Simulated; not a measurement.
# TiCa2O2, a composed functional: a self-consistent calculation at fixed positions

Program: an electronic-structure code (development build), plane waves with its own PAW datasets. The cell is a known structure type with other elements put in, at an estimated volume. It was generated, and needn't be a real material.

## Input

Lengths are in Å, energies in eV and positions fractional. Keys for the starting density, mixing and convergence are left out.

```yaml
crystal:
  lattice:
    - [0.0, 3.57564435, 0.0]
    - [3.57564435, 0.0, 0.0]
    - [1.78782217, 1.78782217, -6.10337739]
  atoms:
    - { symbol: Ti, position: [0.0, 0.0, 0.0], spin: 1.0 }
    - { symbol: Ca, position: [0.34681, 0.34681, 0.30638] }
    - { symbol: Ca, position: [0.65319, 0.65319, 0.69362] }
    - { symbol: O, position: [0.14331, 0.14331, 0.71338] }
    - { symbol: O, position: [0.85669, 0.85669, 0.28662] }
kpoints:
  mp_grid: { grid: [5, 5, 3], shift: [0, 0, 0] }
magnetization:
  spin_polarized: true
scf:
  occupations: { method: fermi_dirac }
hamiltonian:
  pseudopotentials: { kind: paw }
  xc:
    exchange: hjs_pbesol
    correlation: pbesol
    exx: { coeff: 0.272, omega: 0.28 }
basis:
  ecutwfc: 420
```

## Result

- Free energy: -7215.8950 eV per cell, -1443.1790 eV per atom (its zero depends on the PAW datasets)
- Energy extrapolated to zero smearing: -7215.8731 eV per cell
- Valence electrons: 44
- k-points at the start of the run: 24
- Spin: collinear, with every site's spin moment under 0.01 μB

Electrons near each atom are the smooth valence density's integral over a sphere (radii in Å: Ti 1.40, Ca 1.40, O 0.95). The spheres may overlap, only waves up to 11 Å⁻¹ are summed, and the values aren't ionic charges.

| Atom | Electrons |
|---|---|
| Ti 1 | 12.05 |
| Ca 2 | 8.55 |
| Ca 3 | 8.55 |
| O 4 | 5.80 |
| O 5 | 5.80 |

Long-wave Fourier components of the smooth valence density, as its integral over the cell times exp(-iG·r), in electrons:

| h k l | d, Å | Re | Im |
|---|---|---|---|
| 0 0 1 | 6.103 | 2.30 | 0.00 |
| 0 1 0 | 3.432 | 6.75 | 0.00 |
| 0 1 1 | 3.432 | 6.75 | 0.00 |
| 1 0 0 | 3.432 | 6.75 | 0.00 |
| 1 0 1 | 3.432 | 6.75 | 0.00 |
| 0 0 2 | 3.052 | -9.28 | 0.00 |
| 0 1 2 | 2.686 | 8.76 | 0.00 |
| 0 1 -1 | 2.686 | 8.75 | 0.00 |
| 1 0 2 | 2.686 | 8.76 | 0.00 |
| 1 0 -1 | 2.686 | 8.75 | 0.00 |
| 1 1 1 | 2.528 | 23.8 | 0.00 |
| 1 -1 0 | 2.528 | 23.8 | 0.00 |
| 1 1 0 | 2.336 | 0.80 | 0.00 |
| 1 1 2 | 2.336 | 0.80 | 0.00 |

This state isn't known to be the ground state.
